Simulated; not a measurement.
# F8Li2Au2, a composed functional: a self-consistent calculation at fixed positions

Program: an electronic-structure code (development build), plane waves with its own PAW datasets. The cell is a crystal's, with a point defect. It was generated, and needn't be a real material.

## Input

Lengths are in Å, energies in eV and positions fractional. Keys for the starting density, mixing and convergence are left out.

```yaml
crystal:
  lattice:
    - [-0.00521, 5.374428, -0.009606]
    - [5.543547, -2.692608, 0.00179]
    - [2.33231, 0.00642, -4.843367]
  atoms:
    - { symbol: F, position: [0.192415, 0.218945, 0.83184] }
    - { symbol: F, position: [0.972578, 0.790037, 0.664188] }
    - { symbol: F, position: [0.813903, 0.787771, 0.169758] }
    - { symbol: F, position: [0.03506, 0.232852, 0.312795] }
    - { symbol: Li, position: [0.001315, 0.992976, 0.751016] }
    - { symbol: Li, position: [0.991081, 0.99903, 0.253354] }
    - { symbol: F, position: [0.439157, 0.784698, 0.556164] }
    - { symbol: F, position: [0.668614, 0.208105, 0.965467] }
    - { symbol: Au, position: [0.553178, 0.210035, 0.45565] }
    - { symbol: F, position: [0.333835, 0.787192, 0.037087] }
    - { symbol: F, position: [0.492375, 0.499966, 0.50178] }
    - { symbol: Au, position: [0.011123, 0.517122, 0.988549] }
kpoints:
  mp_grid: { grid: [4, 4, 4], shift: [0.5, 0.5, 0.0] }
magnetization:
  spin_polarized: false
scf:
  occupations: { method: fermi_dirac }
  lower_state_search: "off"
hamiltonian:
  pseudopotentials: { kind: paw }
  xc: { exchange: { b88: 0.3, rpw86: 0.7 }, correlation: pbesol }
basis:
  ecutwfc: 420
```

## Result

- Free energy: -33390.4157 eV per cell, -2782.5346 eV per atom (its zero depends on the PAW datasets)
- Energy extrapolated to zero smearing: -33390.3194 eV per cell
- Valence electrons: 100
- k-points at the start of the run: 32
- Spin: not polarised

Electrons near each atom are the smooth valence density's integral over a sphere (radii in Å: F 0.96, Li 1.40, Au 1.40). The spheres may overlap, only waves up to 11 Å⁻¹ are summed, and the values aren't ionic charges.

| Atom | Electrons |
|---|---|
| F 1 | 6.65 |
| F 2 | 6.78 |
| F 3 | 6.67 |
| F 4 | 6.76 |
| Li 5 | 6.94 |
| Li 6 | 6.96 |
| F 7 | 6.56 |
| F 8 | 6.61 |
| Au 9 | 17.53 |
| F 10 | 6.65 |
| F 11 | 6.51 |
| Au 12 | 18.02 |

Long-wave Fourier components of the smooth valence density, as its integral over the cell times exp(-iG·r), in electrons:

| h k l | d, Å | Re | Im |
|---|---|---|---|
| 0 1 0 | 4.991 | -3.54 | -7.10 |
| 0 0 1 | 4.842 | 1.10 | -1.44 |
| 1 -1 0 | 4.739 | -11.2 | -7.20 |
| 1 0 0 | 4.726 | 3.92 | 1.05 |
| 0 1 1 | 4.620 | -13.9 | 7.83 |
| 1 0 1 | 3.802 | 35.8 | -0.83 |
| 1 -1 -1 | 3.793 | -20.6 | 5.99 |
| 1 -1 1 | 3.088 | -10.6 | 5.72 |
| 1 0 -1 | 3.076 | 17.5 | -4.01 |
| 1 -2 -1 | 2.967 | 15.7 | 6.87 |
| 1 1 1 | 2.965 | -16.0 | -4.82 |
| 0 1 -1 | 2.902 | -4.04 | 6.94 |
| 1 -2 0 | 2.833 | 12.3 | -4.22 |
| 1 1 0 | 2.825 | -1.50 | 8.54 |

This state isn't known to be the ground state.
